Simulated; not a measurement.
# NaGdO2, HSE06: a self-consistent calculation at fixed positions

Program: an electronic-structure code (development build), plane waves with its own PAW datasets. The cell is a known structure type with other elements put in, at an estimated volume. It was generated, and needn't be a real material.

## Input

Lengths are in Å, energies in eV and positions fractional. Keys for the starting density, mixing and convergence are left out.

```yaml
crystal:
  lattice:
    - [3.373993, 0.0, 0.0]
    - [-1.686996, 2.921967, 0.0]
    - [0.0, -1.947975, 5.779619]
  atoms:
    - { symbol: Na, position: [0.5, 0.0, 0.5], spin: 0.0 }
    - { symbol: Gd, position: [0.0, 0.0, 0.0], spin: 7.0 }
    - { symbol: O, position: [0.262, 0.524, 0.786], spin: 0.0 }
    - { symbol: O, position: [0.738, 0.476, 0.214], spin: 0.0 }
kpoints:
  mp_grid: { grid: [4, 4, 2], shift: [0, 0, 0] }
magnetization:
  spin_polarized: true
scf:
  occupations: { method: fermi_dirac, width: 0.1163 }
hamiltonian:
  pseudopotentials: { kind: paw }
  xc: hse06
basis:
  ecutwfc: 420
```

## Result

The hybrid ran on the mesh above. Its free energy and density were then corrected to a 6×6×3 mesh, by adding the change that a PBE run showed between the two meshes.

- Free energy: -11961.7861 eV per cell, -2990.4465 eV per atom (its zero depends on the PAW datasets)
- Valence electrons: 39
- k-points at the start of the run: 14
- Spin: collinear
- Total spin moment of the cell: about 7.0 μB

Electrons near each atom are the smooth valence density's integral over a sphere (radii in Å: Na 1.40, Gd 1.40, O 0.95). The spheres may overlap, only waves up to 11 Å⁻¹ are summed, and the values aren't ionic charges. The spin moments are the program's own, from other spheres that don't overlap.

| Atom | Electrons | Spin moment, μB |
|---|---|---|
| Na 1 | 8.31 | 0.00 |
| Gd 2 | 15.91 | 6.87 |
| O 3 | 5.72 | -0.02 |
| O 4 | 5.72 | -0.02 |

Long-wave Fourier components of the smooth valence density, as the integral over the cell of the density times exp(-iG·r), in electrons:

| h k l | d, Å | Re | Im |
|---|---|---|---|
| 0 0 1 | 5.780 | 9.51 | 0.00 |
| 0 0 2 | 2.890 | 8.63 | 0.00 |
| 0 1 -1 | 2.881 | 2.82 | 0.00 |
| 1 -1 0 | 2.881 | 2.82 | 0.00 |
| 1 0 0 | 2.881 | 2.82 | 0.00 |
| 0 1 0 | 2.769 | 7.57 | 0.00 |
| 1 0 -1 | 2.769 | 7.57 | 0.00 |
| 1 -1 1 | 2.769 | 7.57 | 0.00 |
| 0 1 -2 | 2.423 | 21.9 | 0.00 |
| 1 0 1 | 2.423 | 21.9 | 0.00 |
| 1 -1 -1 | 2.423 | 21.9 | 0.00 |
| 0 1 1 | 2.235 | -0.70 | 0.00 |
| 1 0 -2 | 2.235 | -0.70 | 0.00 |
| 1 -1 2 | 2.235 | -0.70 | 0.00 |

This state isn't known to be the ground state. The atoms' spin moments are those before the correction to the finer mesh.
